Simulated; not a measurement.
# Ni5Sc, LDA: a self-consistent calculation at fixed positions

Program: an electronic-structure code (development build), plane waves with its own PAW datasets. The cell is a known structure type with other elements put in, then strained and with its atoms displaced. It was generated, and needn't be a real material.

## Input

Lengths are in Å, energies in eV and positions fractional. Keys for the starting density, mixing and convergence are left out.

```yaml
crystal:
  lattice:
    - [4.622243, -0.048458, -0.039467]
    - [-2.353088, 4.067189, 0.057325]
    - [-0.032261, 0.035481, 3.793134]
  atoms:
    - { symbol: Ni, position: [0.50758, 0.009212, 0.491417] }
    - { symbol: Ni, position: [0.513615, 0.510439, 0.489741] }
    - { symbol: Ni, position: [0.014301, 0.51325, 0.492223] }
    - { symbol: Sc, position: [0.006702, 0.006815, 0.015466] }
    - { symbol: Ni, position: [0.345889, 0.656509, 0.97913] }
    - { symbol: Ni, position: [0.667519, 0.33406, 0.003751] }
kpoints:
  mp_grid: { grid: [5, 5, 5], shift: [0.0, 0.0, 0.5] }
magnetization:
  spin_polarized: false
scf:
  occupations: { method: fermi_dirac }
  lower_state_search: "off"
hamiltonian:
  pseudopotentials: { kind: paw }
  xc: lda
basis:
  ecutwfc: 420
```

## Result

- Free energy: -30957.7177 eV per cell, -5159.6196 eV per atom (its zero depends on the PAW datasets)
- Energy extrapolated to zero smearing: -30957.6008 eV per cell
- Valence electrons: 101
- k-points at the start of the run: 63
- Spin: not polarised

Electrons near each atom are the smooth valence density's integral over a sphere (radii in Å: Ni 1.38, Sc 1.40). The spheres may overlap, only waves up to 11 Å⁻¹ are summed, and the values aren't ionic charges.

| Atom | Electrons |
|---|---|
| Ni 1 | 18.18 |
| Ni 2 | 18.24 |
| Ni 3 | 18.23 |
| Sc 4 | 9.64 |
| Ni 5 | 18.20 |
| Ni 6 | 18.18 |

Long-wave Fourier components of the smooth valence density, as the integral over the cell of the density times exp(-iG·r), in electrons:

| h k l | d, Å | Re | Im |
|---|---|---|---|
| 1 -1 0 | 4.048 | -20.8 | 0.61 |
| 0 1 0 | 4.042 | -23.6 | 0.57 |
| 1 0 0 | 3.977 | -23.7 | 1.02 |
| 0 0 1 | 3.792 | -7.49 | -1.64 |
| 1 -1 -1 | 2.801 | 9.53 | 1.60 |
| 0 1 1 | 2.791 | 3.44 | -2.55 |
| 1 0 -1 | 2.752 | 3.31 | 0.35 |
| 0 1 -1 | 2.740 | 6.65 | -1.34 |
| 1 0 1 | 2.737 | 6.68 | -0.61 |
| 1 -1 1 | 2.735 | 5.61 | 0.48 |
| 1 -2 0 | 2.349 | 16.4 | -2.61 |
| 2 -1 0 | 2.311 | 16.3 | -0.92 |
| 1 1 0 | 2.307 | 16.5 | 0.79 |
| 2 -2 0 | 2.024 | 22.8 | 1.52 |

This state isn't known to be the ground state. Spin polarisation was switched off, and a magnetic state may lie much lower.
